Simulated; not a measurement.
# Se4Y4F4, a composed functional: a self-consistent calculation at fixed positions

Program: an electronic-structure code (development build), plane waves with its own PAW datasets. The cell is a known structure type with other elements put in, at an estimated volume, with no exact symmetry. It was generated, and needn't be a real material.

## Input

Lengths are in Å, energies in eV and positions fractional. Keys for the starting density, mixing and convergence are left out.

```yaml
crystal:
  lattice:
    - [10.13321421, 0.13012934, -0.01817845]
    - [0.08289344, 6.52412286, -0.1043043]
    - [-0.00748311, -0.06739942, 4.07872865]
  atoms:
    - { symbol: Se, position: [0.398094, 0.245867, 0.252587] }
    - { symbol: Se, position: [0.570479, 0.750185, 0.765008] }
    - { symbol: Se, position: [0.906777, 0.270486, 0.278178] }
    - { symbol: Se, position: [0.105329, 0.716474, 0.771909] }
    - { symbol: "Y", position: [0.152384, 0.031913, 0.267969] }
    - { symbol: "Y", position: [0.847838, 0.984645, 0.767106] }
    - { symbol: "Y", position: [0.645083, 0.43791, 0.24188] }
    - { symbol: "Y", position: [0.33993, 0.51008, 0.735968] }
    - { symbol: F, position: [0.460738, 0.079299, 0.733904] }
    - { symbol: F, position: [0.536755, 0.883095, 0.241284] }
    - { symbol: F, position: [0.981003, 0.395998, 0.757948] }
    - { symbol: F, position: [0.026809, 0.584477, 0.23021] }
kpoints:
  mp_grid: { grid: [2, 3, 5], shift: [0.0, 0.0, 0.0] }
magnetization:
  spin_polarized: false
scf:
  occupations: { method: fermi_dirac }
  lower_state_search: "off"
hamiltonian:
  pseudopotentials: { kind: paw }
  xc: { exchange: b88, correlation: vwn5 }
basis:
  ecutwfc: 420
```

## Result

- Free energy: -40982.1116 eV per cell, -3415.1760 eV per atom (its zero depends on the PAW datasets)
- Energy extrapolated to zero smearing: -40982.0619 eV per cell
- Valence electrons: 136
- k-points at the start of the run: 16
- Spin: not polarised

Electrons near each atom are the smooth valence density's integral over a sphere (radii in Å: Se 1.40, Y 1.40, F 0.96). The spheres may overlap, only waves up to 11 Å⁻¹ are summed, and the values aren't ionic charges.

| Atom | Electrons |
|---|---|
| Se 1 | 15.22 |
| Se 2 | 15.04 |
| Se 3 | 15.11 |
| Se 4 | 15.08 |
| Y 5 | 8.78 |
| Y 6 | 8.77 |
| Y 7 | 8.81 |
| Y 8 | 8.94 |
| F 9 | 6.69 |
| F 10 | 6.69 |
| F 11 | 6.70 |
| F 12 | 6.70 |

Long-wave Fourier components of the smooth valence density, as its integral over the cell times exp(-iG·r), in electrons:

| h k l | d, Å | Re | Im |
|---|---|---|---|
| 1 0 0 | 10.131 | -1.04 | -4.60 |
| 0 1 0 | 6.520 | -4.41 | -3.38 |
| 1 1 0 | 5.547 | -4.54 | -1.27 |
| 1 -1 0 | 5.420 | -8.76 | 4.58 |
| 2 0 0 | 5.065 | 35.0 | 1.03 |
| 0 0 1 | 4.077 | 0.99 | 0.04 |
| 2 1 0 | 4.050 | 44.6 | 6.33 |
| 2 -1 0 | 3.952 | -48.6 | -1.06 |
| 1 0 -1 | 3.786 | -2.75 | 1.53 |
| 1 0 1 | 3.778 | 2.89 | -0.70 |
| 0 1 -1 | 3.508 | 37.5 | 6.24 |
| 0 1 1 | 3.408 | -38.9 | 5.12 |
| 3 0 0 | 3.377 | -4.00 | 1.79 |
| 1 1 -1 | 3.332 | 14.2 | 1.69 |

This state isn't known to be the ground state.
